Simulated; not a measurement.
# Gd2Zn10, PBE: a self-consistent calculation at fixed positions

Program: an electronic-structure code (development build), plane waves with its own PAW datasets. The cell is strained, with displaced atoms. It was generated, and needn't be a real material.

## Input

Lengths are in Å, energies in eV and positions fractional. Keys for the starting density, mixing and convergence are left out.

```yaml
crystal:
  lattice:
    - [2.595322, 4.614204, -0.007459]
    - [-2.706697, 4.671763, 4.23424]
    - [2.64421, -4.649174, 4.169355]
  atoms:
    - { symbol: Gd, position: [0.038455, 0.941342, 0.989081] }
    - { symbol: Gd, position: [0.002731, 0.482084, 0.504843] }
    - { symbol: Zn, position: [0.458322, 0.503395, 0.001319] }
    - { symbol: Zn, position: [0.485312, 0.009465, 0.489785] }
    - { symbol: Zn, position: [0.497869, 0.242917, 0.252712] }
    - { symbol: Zn, position: [0.464474, 0.749501, 0.749554] }
    - { symbol: Zn, position: [0.939638, 0.510087, 0.000486] }
    - { symbol: Zn, position: [0.983099, 0.012343, 0.489079] }
    - { symbol: Zn, position: [0.312217, 0.663205, 0.346993] }
    - { symbol: Zn, position: [0.373413, 0.119424, 0.871171] }
    - { symbol: Zn, position: [0.602205, 0.86529, 0.143701] }
    - { symbol: Zn, position: [0.692281, 0.301523, 0.660967] }
kpoints:
  mp_grid: { grid: [4, 3, 3], shift: [0.5, 0.0, 0.5] }
magnetization:
  spin_polarized: false
scf:
  occupations: { method: fermi_dirac }
  lower_state_search: "off"
hamiltonian:
  pseudopotentials: { kind: paw }
  xc: pbe
basis:
  ecutwfc: 420
```

## Result

- Free energy: -51842.8765 eV per cell, -4320.2397 eV per atom (its zero depends on the PAW datasets)
- Energy extrapolated to zero smearing: -51842.0063 eV per cell
- Valence electrons: 156
- k-points at the start of the run: 18
- Spin: not polarised

Electrons near each atom are the smooth valence density's integral over a sphere (radii in Å: Gd 1.40, Zn 1.40). The spheres may overlap, only waves up to 11 Å⁻¹ are summed, and the values aren't ionic charges.

| Atom | Electrons |
|---|---|
| Gd 1 | 15.93 |
| Gd 2 | 15.79 |
| Zn 3 | 11.40 |
| Zn 4 | 11.45 |
| Zn 5 | 11.57 |
| Zn 6 | 11.56 |
| Zn 7 | 11.39 |
| Zn 8 | 11.52 |
| Zn 9 | 11.44 |
| Zn 10 | 11.50 |
| Zn 11 | 11.66 |
| Zn 12 | 11.47 |

Long-wave Fourier components of the smooth valence density, as its integral over the cell times exp(-iG·r), in electrons:

| h k l | d, Å | Re | Im |
|---|---|---|---|
| 0 1 0 | 6.263 | 5.57 | 3.02 |
| 0 0 1 | 6.166 | 2.06 | -0.40 |
| 1 1 -1 | 4.637 | -16.0 | -4.59 |
| 0 1 -1 | 4.616 | -5.30 | 8.64 |
| 1 0 0 | 4.548 | -15.7 | -5.76 |
| 1 0 -1 | 4.484 | -2.98 | -5.90 |
| 1 1 0 | 4.472 | 1.97 | -0.69 |
| 0 1 1 | 4.201 | 5.14 | 9.06 |
| 1 2 -1 | 3.257 | -5.10 | 1.30 |
| 1 1 -2 | 3.234 | -2.91 | -2.71 |
| 1 -1 0 | 3.200 | -16.6 | -4.70 |
| 1 0 1 | 3.169 | -8.38 | 0.05 |
| 0 2 0 | 3.132 | 24.4 | 2.60 |
| 1 2 0 | 3.122 | 18.3 | 6.75 |

This state isn't known to be the ground state.
